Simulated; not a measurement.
# Cr2Te2, r2SCAN with spin-orbit coupling: a self-consistent calculation at fixed positions

Program: an electronic-structure code (development build), plane waves with its own PAW datasets. The cell is a known structure type with other elements put in, at an estimated volume. It was generated, and needn't be a real material.

## Input

Lengths are in Å, energies in eV and positions fractional. Keys for the starting density, mixing and convergence are left out.

```yaml
crystal:
  lattice:
    - [2.03124, 3.518207, 0.0]
    - [-2.03124, 3.518207, 0.0]
    - [0.0, 0.0, 5.549476]
  atoms:
    - { symbol: Cr, position: [0.0, 0.0, 0.0] }
    - { symbol: Cr, position: [0.0, 0.0, 0.5] }
    - { symbol: Te, position: [0.3333, 0.3334, 0.25] }
    - { symbol: Te, position: [0.6666, 0.6667, 0.75] }
kpoints:
  mp_grid: { grid: [5, 5, 3], shift: [0.0, 0.0, 0.0] }
magnetization:
  noncollinear: true
  spin_orbit: true
scf:
  occupations: { method: fermi_dirac }
hamiltonian:
  pseudopotentials: { kind: paw_fr }
  xc: r2scan
basis:
  ecutwfc: 500
```

## Result

- Free energy: -20728.4501 eV per cell, -5182.1125 eV per atom (its zero depends on the PAW datasets)
- Energy extrapolated to zero smearing: -20728.3430 eV per cell
- Valence electrons: 60
- k-points at the start of the run: 18
- Spin: spinor wavefunctions, with every site's spin moment under 0.01 μB

Electrons near each atom are the smooth valence density's integral over a sphere (radii in Å: Cr 1.40, Te 1.40). The spheres may overlap, only waves up to 11 Å⁻¹ are summed, and the values aren't ionic charges.

| Atom | Electrons |
|---|---|
| Cr 1 | 13.38 |
| Cr 2 | 13.38 |
| Te 3 | 14.27 |
| Te 4 | 14.27 |

Long-wave Fourier components of the smooth valence density, as its integral over the cell times exp(-iG·r), in electrons:

| h k l | d, Å | Re | Im |
|---|---|---|---|
| 0 1 0 | 3.518 | 10.0 | 0.00 |
| 1 0 0 | 3.518 | 10.0 | 0.00 |
| 1 1 0 | 3.518 | 10.1 | 0.00 |
| 0 1 1 | 2.971 | -16.1 | 0.01 |
| 0 1 -1 | 2.971 | 16.1 | -0.01 |
| 1 0 1 | 2.971 | -16.1 | -0.01 |
| 1 0 -1 | 2.971 | 16.1 | 0.01 |
| 1 1 1 | 2.971 | 16.1 | 0.00 |
| 1 1 -1 | 2.971 | -16.1 | 0.00 |
| 0 0 2 | 2.775 | 0.30 | 0.00 |
| 0 1 2 | 2.179 | 21.1 | 0.00 |
| 0 1 -2 | 2.179 | 21.1 | 0.00 |
| 1 0 2 | 2.179 | 21.1 | 0.00 |
| 1 0 -2 | 2.179 | 21.1 | 0.00 |

A later search on this cell and these settings reached a state 635 meV per atom lower, so the state above isn't the ground state.
